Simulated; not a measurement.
# B2Ca, a composed functional: a self-consistent calculation at fixed positions

Program: an electronic-structure code (development build), plane waves with its own PAW datasets. The cell is a known structure type with other elements put in, then strained and with its atoms displaced. It was generated, and needn't be a real material.

## Input

Lengths are in Å, energies in eV and positions fractional. Keys for the starting density, mixing and convergence are left out.

```yaml
crystal:
  lattice:
    - [0.002784, 2.930974, 0.017588]
    - [2.952036, 0.002784, 0.003793]
    - [1.47279, 1.445454, -3.583267]
  atoms:
    - { symbol: B, position: [0.335684, 0.342154, 0.333829] }
    - { symbol: B, position: [0.670355, 0.589559, 0.627064] }
    - { symbol: Ca, position: [0.96708, 0.950422, 0.974257] }
kpoints:
  mp_grid: { grid: [4, 4, 3], shift: [0, 0, 0] }
magnetization:
  spin_polarized: false
scf:
  occupations: { method: fermi_dirac, width: 0.0117 }
hamiltonian:
  pseudopotentials: { kind: paw }
  xc:
    exchange: pbe
    correlation: pbe
    exx: { coeff: 0.406, omega: 0.174 }
basis:
  ecutwfc: 420
```

## Result

The hybrid ran on the mesh above. Its free energy and density were then corrected to a 7×7×5 mesh, by adding the change that a PBE run showed between the two meshes.

- Free energy: -2123.6813 eV per cell, -707.8938 eV per atom (its zero depends on the PAW datasets)
- Valence electrons: 16
- k-points at the start of the run: 26
- Spin: not polarised

Electrons near each atom are the smooth valence density's integral over a sphere (radii in Å: B 1.15, Ca 1.40). The spheres may overlap, only waves up to 11 Å⁻¹ are summed, and the values aren't ionic charges.

| Atom | Electrons |
|---|---|
| B 1 | 2.66 |
| B 2 | 2.66 |
| Ca 3 | 9.33 |

Long-wave Fourier components of the smooth valence density, as its integral over the cell times exp(-iG·r), in electrons:

| h k l | d, Å | Re | Im |
|---|---|---|---|
| 0 0 1 | 3.594 | 4.36 | 0.80 |
| 0 1 0 | 2.733 | 3.29 | 1.25 |
| 0 1 1 | 2.728 | 4.35 | 2.28 |
| 1 0 0 | 2.725 | 3.94 | 1.10 |
| 1 0 1 | 2.703 | 3.92 | 1.78 |
| 1 1 1 | 2.082 | 3.90 | 2.68 |
| 1 -1 0 | 2.078 | 4.79 | -0.65 |
| 1 0 -1 | 1.866 | 3.74 | 0.05 |
| 0 1 -1 | 1.863 | 3.73 | 0.53 |
| 0 1 2 | 1.858 | 2.99 | 2.08 |
| 1 0 2 | 1.844 | 3.16 | 1.68 |
| 1 1 0 | 1.810 | 2.61 | 1.49 |
| 1 -1 -1 | 1.804 | 2.68 | -0.70 |
| 0 0 2 | 1.797 | 2.73 | 0.92 |

This state isn't known to be the ground state.
